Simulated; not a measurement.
# Sr2O6NH3Al5IrSi2, PBE: a self-consistent calculation at fixed positions

Program: an electronic-structure code (development build), plane waves with its own PAW datasets. The cell is a stack of two films. It was generated, and needn't be a real material.

## Input

Lengths are in Å, energies in eV and positions fractional. Keys for the starting density, mixing and convergence are left out.

```yaml
crystal:
  lattice:
    - [7.463514, -0.031015, -0.025165]
    - [-0.016179, 3.893171, 0.008824]
    - [-0.035595, 0.023925, 10.554659]
  atoms:
    - { symbol: Sr, position: [0.710275, 0.210667, 0.135561] }
    - { symbol: Sr, position: [0.71444, 0.215618, 0.452613] }
    - { symbol: O, position: [0.39815, 0.218541, 0.291951] }
    - { symbol: O, position: [0.110444, 0.223867, 0.38242] }
    - { symbol: O, position: [0.121567, 0.209793, 0.199783] }
    - { symbol: "N", position: [0.210638, 0.212401, 0.290688] }
    - { symbol: O, position: [0.937388, 0.710262, 0.028442] }
    - { symbol: O, position: [0.75969, 0.703361, 0.295061] }
    - { symbol: O, position: [0.433808, 0.704844, 0.074821] }
    - { symbol: H, position: [0.366445, 0.710061, 0.442153] }
    - { symbol: H, position: [0.902802, 0.698461, 0.296954] }
    - { symbol: H, position: [0.362893, 0.716148, 0.142197] }
    - { symbol: Al, position: [0.689241, 0.378305, 0.871508] }
    - { symbol: Ir, position: [0.194251, 0.380493, 0.873138], spin: 1.0 }
    - { symbol: Al, position: [0.360754, 0.371834, 0.648709] }
    - { symbol: Al, position: [0.354973, 0.872504, 0.867969] }
    - { symbol: Al, position: [0.024055, 0.375139, 0.651311] }
    - { symbol: Al, position: [0.021664, 0.87936, 0.876132] }
    - { symbol: Si, position: [0.547188, 0.87957, 0.648391] }
    - { symbol: Si, position: [0.83435, 0.875406, 0.649506] }
kpoints:
  mp_grid: { grid: [3, 5, 2], shift: [0.5, 0.5, 0.0] }
magnetization:
  spin_polarized: true
scf:
  occupations: { method: fermi_dirac }
hamiltonian:
  pseudopotentials: { kind: paw }
  xc: pbe
basis:
  ecutwfc: 420
```

## Result

- Free energy: -26811.8457 eV per cell, -1340.5923 eV per atom (its zero depends on the PAW datasets)
- Energy extrapolated to zero smearing: -26811.7680 eV per cell
- Valence electrons: 104
- k-points at the start of the run: 16
- Spin: collinear
- Total spin moment of the cell: about 0.6 μB

Electrons near each atom are the smooth valence density's integral over a sphere (radii in Å: Sr 1.40, O 0.95, N 1.02, H 0.66, Al 1.40, Ir 1.40, Si 1.40). The spheres may overlap, only waves up to 11 Å⁻¹ are summed, and the values aren't ionic charges. The spin moments are the program's own, from other spheres that don't overlap.

| Atom | Electrons | Spin moment, μB |
|---|---|---|
| Sr 1 | 8.01 | 0.00 |
| Sr 2 | 8.18 | 0.00 |
| O 3 | 5.70 | 0.02 |
| O 4 | 6.04 | 0.00 |
| O 5 | 6.17 | 0.00 |
| N 6 | 6.78 | 0.00 |
| O 7 | 5.53 | 0.02 |
| O 8 | 5.74 | 0.00 |
| O 9 | 5.82 | 0.00 |
| H 10 | 0.49 | 0.28 |
| H 11 | 0.83 | 0.00 |
| H 12 | 1.27 | 0.00 |
| Al 13 | 1.71 | 0.03 |
| Ir 14 | 16.37 | 0.05 |
| Al 15 | 2.24 | 0.01 |
| Al 16 | 2.59 | 0.01 |
| Al 17 | 2.25 | 0.01 |
| Al 18 | 2.95 | 0.00 |
| Si 19 | 3.69 | 0.01 |
| Si 20 | 3.75 | 0.00 |

Long-wave Fourier components of the smooth valence density, as its integral over the cell times exp(-iG·r), in electrons:

| h k l | d, Å | Re | Im |
|---|---|---|---|
| 0 0 1 | 10.554 | 10.3 | -13.4 |
| 1 0 0 | 7.463 | 5.65 | -7.20 |
| 1 0 -1 | 6.113 | -3.97 | -13.9 |
| 1 0 1 | 6.074 | 11.8 | -8.20 |
| 0 0 2 | 5.277 | -6.58 | 11.3 |
| 1 0 -2 | 4.322 | -16.7 | -0.39 |
| 1 0 2 | 4.295 | 16.6 | 16.9 |
| 0 1 0 | 3.893 | -5.04 | -19.6 |
| 2 0 0 | 3.732 | -16.6 | -8.41 |
| 0 1 1 | 3.658 | -17.0 | 0.38 |
| 0 1 -1 | 3.647 | -1.14 | 14.3 |
| 2 0 -1 | 3.526 | 1.19 | -0.88 |
| 0 0 3 | 3.518 | -0.86 | 3.43 |
| 2 0 1 | 3.511 | 3.35 | 4.73 |

This state isn't known to be the ground state.
